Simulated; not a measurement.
# Hf4Pt4I2O2Cl2, a composed functional: a self-consistent calculation at fixed positions

Program: an electronic-structure code (development build), plane waves with its own PAW datasets. The cell is a stack of two films. It was generated, and needn't be a real material.

## Input

Lengths are in Å, energies in eV and positions fractional. Keys for the starting density, mixing and convergence are left out.

```yaml
crystal:
  lattice:
    - [3.26893, -0.020434, -0.026477]
    - [0.026122, -4.201918, 0.039347]
    - [-0.136474, -0.158651, 16.965832]
  atoms:
    - { symbol: Hf, position: [0.361745, 0.877437, 0.064136] }
    - { symbol: Hf, position: [0.349638, 0.38177, 0.19933] }
    - { symbol: Hf, position: [0.377599, 0.887518, 0.335711] }
    - { symbol: Hf, position: [0.370927, 0.385768, 0.463911] }
    - { symbol: Pt, position: [0.859541, 0.383168, 0.065038] }
    - { symbol: Pt, position: [0.86652, 0.883479, 0.198436] }
    - { symbol: Pt, position: [0.867016, 0.388981, 0.333188] }
    - { symbol: Pt, position: [0.869341, 0.875411, 0.470046] }
    - { symbol: I, position: [0.032175, 0.039862, 0.81804] }
    - { symbol: I, position: [0.549415, 0.523709, 0.70595] }
    - { symbol: O, position: [0.535852, 0.047842, 0.750688] }
    - { symbol: O, position: [0.031298, 0.536493, 0.77442] }
    - { symbol: Cl, position: [0.538603, 0.056121, 0.915345] }
    - { symbol: Cl, position: [0.013569, 0.540078, 0.605166] }
kpoints:
  mp_grid: { grid: [6, 4, 1], shift: [0.5, 0.5, 0.0] }
magnetization:
  spin_polarized: false
scf:
  occupations: { method: fermi_dirac }
  lower_state_search: "off"
hamiltonian:
  pseudopotentials: { kind: paw }
  xc: { exchange: b88, correlation: lda }
basis:
  ecutwfc: 420
```

## Result

- Free energy: -132512.8215 eV per cell, -9465.2015 eV per atom (its zero depends on the PAW datasets)
- Energy extrapolated to zero smearing: -132512.6712 eV per cell
- Valence electrons: 236
- k-points at the start of the run: 12
- Spin: not polarised

Electrons near each atom are the smooth valence density's integral over a sphere (radii in Å: Hf 1.40, Pt 1.40, I 1.40, O 0.95, Cl 1.28). The spheres may overlap, only waves up to 11 Å⁻¹ are summed, and the values aren't ionic charges.

| Atom | Electrons |
|---|---|
| Hf 1 | 24.25 |
| Hf 2 | 24.41 |
| Hf 3 | 24.42 |
| Hf 4 | 24.31 |
| Pt 5 | 17.35 |
| Pt 6 | 17.48 |
| Pt 7 | 17.52 |
| Pt 8 | 17.37 |
| I 9 | 15.76 |
| I 10 | 15.73 |
| O 11 | 5.91 |
| O 12 | 5.90 |
| Cl 13 | 6.57 |
| Cl 14 | 6.56 |

Long-wave Fourier components of the smooth valence density, as its integral over the cell times exp(-iG·r), in electrons:

| h k l | d, Å | Re | Im |
|---|---|---|---|
| 0 0 1 | 16.962 | -7.07 | -53.9 |
| 0 0 2 | 8.481 | -17.2 | 3.16 |
| 0 0 3 | 5.654 | -14.1 | -50.7 |
| 0 0 4 | 4.240 | 18.8 | -7.23 |
| 0 1 0 | 4.201 | -1.50 | -0.95 |
| 0 1 1 | 4.096 | 22.1 | -0.62 |
| 0 1 -1 | 4.060 | 18.9 | 1.72 |
| 0 1 2 | 3.793 | 7.92 | 25.1 |
| 0 1 -2 | 3.737 | -0.81 | -19.6 |
| 0 1 3 | 3.403 | 1.37 | 16.9 |
| 0 0 5 | 3.392 | -9.80 | -20.8 |
| 0 1 -3 | 3.342 | -8.70 | 15.3 |
| 1 0 0 | 3.268 | -16.8 | -17.9 |
| 1 0 -1 | 3.219 | 18.1 | -11.0 |

This state isn't known to be the ground state.
